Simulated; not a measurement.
# Zn5O6H2, PBEsol: a self-consistent calculation at fixed positions

Program: an electronic-structure code (development build), plane waves with its own PAW datasets. The cell is a slab in vacuum. It was generated, and needn't be a real material.

## Input

Lengths are in Å, energies in eV and positions fractional. Keys for the starting density, mixing and convergence are left out.

```yaml
crystal:
  lattice:
    - [14.890558, 0.0, 0.0]
    - [0.101351, -2.98518, 0.0]
    - [0.0, 0.0, 16.45933341]
  atoms:
    - { symbol: Zn, position: [0.165329, 0.257864, 0.44553473] }
    - { symbol: Zn, position: [0.836388, 0.267437, 0.54899995] }
    - { symbol: O, position: [0.921101, 0.221785, 0.44384895] }
    - { symbol: O, position: [0.085496, 0.233719, 0.54492705] }
    - { symbol: O, position: [0.405403, 0.243617, 0.44351269] }
    - { symbol: O, position: [0.599144, 0.286884, 0.55648731] }
    - { symbol: Zn, position: [0.003711, 0.742125, 0.49846698] }
    - { symbol: O, position: [0.752678, 0.805976, 0.49203067] }
    - { symbol: O, position: [0.250106, 0.79154, 0.49384006] }
    - { symbol: H, position: [0.475702, 0.239024, 0.4469784] }
    - { symbol: H, position: [0.530585, 0.216025, 0.54905887] }
    - { symbol: Zn, position: [0.321683, 0.261732, 0.55333673] }
    - { symbol: Zn, position: [0.67126, 0.27486, 0.44971202] }
kpoints:
  mp_grid: { grid: [2, 6, 1], shift: [0.0, 0.5, 0.0] }
magnetization:
  spin_polarized: false
scf:
  occupations: { method: fermi_dirac }
hamiltonian:
  pseudopotentials: { kind: paw }
  xc: pbesol
basis:
  ecutwfc: 420
```

## Result

- Free energy: -19788.9934 eV per cell, -1522.2303 eV per atom (its zero depends on the PAW datasets)
- Energy extrapolated to zero smearing: -19788.8767 eV per cell
- Valence electrons: 98
- k-points at the start of the run: 6
- Spin: not polarised

Electrons near each atom are the smooth valence density's integral over a sphere (radii in Å: Zn 1.40, O 0.95, H 0.66). The spheres may overlap, only waves up to 11 Å⁻¹ are summed, and the values aren't ionic charges.

| Atom | Electrons |
|---|---|
| Zn 1 | 11.22 |
| Zn 2 | 11.03 |
| O 3 | 5.41 |
| O 4 | 5.48 |
| O 5 | 5.54 |
| O 6 | 5.57 |
| Zn 7 | 11.35 |
| O 8 | 5.55 |
| O 9 | 5.55 |
| H 10 | 0.88 |
| H 11 | 0.85 |
| Zn 12 | 11.06 |
| Zn 13 | 11.26 |

Long-wave Fourier components of the smooth valence density, as its integral over the cell times exp(-iG·r), in electrons:

| h k l | d, Å | Re | Im |
|---|---|---|---|
| 0 0 1 | 16.459 | -92.8 | -1.24 |
| 1 0 0 | 14.882 | 11.9 | -0.60 |
| 1 0 1 | 11.039 | -12.2 | -0.08 |
| 1 0 -1 | 11.039 | -11.4 | 1.05 |
| 0 0 2 | 8.230 | 78.3 | 2.22 |
| 2 0 0 | 7.441 | -12.4 | -1.16 |
| 1 0 2 | 7.202 | 12.2 | 0.75 |
| 1 0 -2 | 7.202 | 11.0 | -1.08 |
| 2 0 1 | 6.780 | 7.44 | 1.00 |
| 2 0 -1 | 6.780 | 15.9 | 1.35 |
| 2 0 2 | 5.519 | -1.82 | -0.97 |
| 2 0 -2 | 5.519 | -17.6 | -1.45 |
| 0 0 3 | 5.486 | -57.8 | -2.77 |
| 1 0 3 | 5.148 | -11.9 | -1.18 |

This state isn't known to be the ground state.
